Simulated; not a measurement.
# Ni4Sn4Dy4, a composed functional: a self-consistent calculation at fixed positions

Program: an electronic-structure code (development build), plane waves with its own PAW datasets. The cell is a known structure type with other elements put in, then strained and with its atoms displaced. It was generated, and needn't be a real material.

## Input

Lengths are in Å, energies in eV and positions fractional. Keys for the starting density, mixing and convergence are left out.

```yaml
crystal:
  lattice:
    - [7.14505, 0.01422, -0.022614]
    - [0.009034, 4.476141, -0.02429]
    - [-0.023619, -0.039935, 7.406761]
  atoms:
    - { symbol: Ni, position: [0.158416, 0.254422, 0.560057] }
    - { symbol: Ni, position: [0.34039, 0.747812, 0.059804] }
    - { symbol: Ni, position: [0.65771, 0.252205, 0.937278] }
    - { symbol: Ni, position: [0.836192, 0.753329, 0.446024] }
    - { symbol: Sn, position: [0.823781, 0.259416, 0.573744] }
    - { symbol: Sn, position: [0.675188, 0.753363, 0.070068] }
    - { symbol: Sn, position: [0.327622, 0.247368, 0.925789] }
    - { symbol: Sn, position: [0.170773, 0.748073, 0.428534] }
    - { symbol: Dy, position: [0.028914, 0.2415, 0.203865] }
    - { symbol: Dy, position: [0.474007, 0.754516, 0.701681] }
    - { symbol: Dy, position: [0.52691, 0.252944, 0.290476] }
    - { symbol: Dy, position: [0.978511, 0.763931, 0.788001] }
kpoints:
  mp_grid: { grid: [3, 4, 3], shift: [0.5, 0.5, 0.0] }
magnetization:
  spin_polarized: false
scf:
  occupations: { method: gaussian, width: 0.0705 }
  lower_state_search: "off"
hamiltonian:
  pseudopotentials: { kind: paw }
  xc: { exchange: { rpw86: 0.37, slater: 0.63 }, correlation: pbesol }
basis:
  ecutwfc: 420
```

## Result

- Free energy: -88701.9180 eV per cell, -7391.8265 eV per atom (its zero depends on the PAW datasets)
- Energy extrapolated to zero smearing: -88701.6373 eV per cell
- Valence electrons: 208
- k-points at the start of the run: 18
- Spin: not polarised

Electrons near each atom are the smooth valence density's integral over a sphere (radii in Å: Ni 1.38, Sn 1.40, Dy 1.40). The spheres may overlap, only waves up to 11 Å⁻¹ are summed, and the values aren't ionic charges.

| Atom | Electrons |
|---|---|
| Ni 1 | 17.88 |
| Ni 2 | 17.86 |
| Ni 3 | 17.89 |
| Ni 4 | 17.90 |
| Sn 5 | 12.68 |
| Sn 6 | 12.66 |
| Sn 7 | 12.68 |
| Sn 8 | 12.68 |
| Dy 9 | 18.00 |
| Dy 10 | 18.01 |
| Dy 11 | 18.00 |
| Dy 12 | 18.02 |

Long-wave Fourier components of the smooth valence density, as its integral over the cell times exp(-iG·r), in electrons:

| h k l | d, Å | Re | Im |
|---|---|---|---|
| 0 0 1 | 7.406 | -0.81 | 1.36 |
| 1 0 0 | 7.145 | -0.37 | -0.24 |
| 1 0 -1 | 5.159 | -33.4 | -1.30 |
| 1 0 1 | 5.126 | -34.2 | -0.25 |
| 0 1 0 | 4.476 | 1.49 | -0.01 |
| 0 1 -1 | 3.849 | 18.6 | -2.18 |
| 0 1 1 | 3.812 | -16.3 | -0.83 |
| 1 1 0 | 3.800 | 1.53 | 0.42 |
| 1 -1 0 | 3.786 | 1.60 | -0.08 |
| 0 0 2 | 3.703 | 17.9 | -2.83 |
| 2 0 0 | 3.572 | 7.06 | -2.18 |
| 1 1 -1 | 3.398 | 15.4 | 0.06 |
| 1 -1 1 | 3.379 | -12.5 | -0.97 |
| 1 1 1 | 3.364 | 14.8 | -0.03 |

This state isn't known to be the ground state.
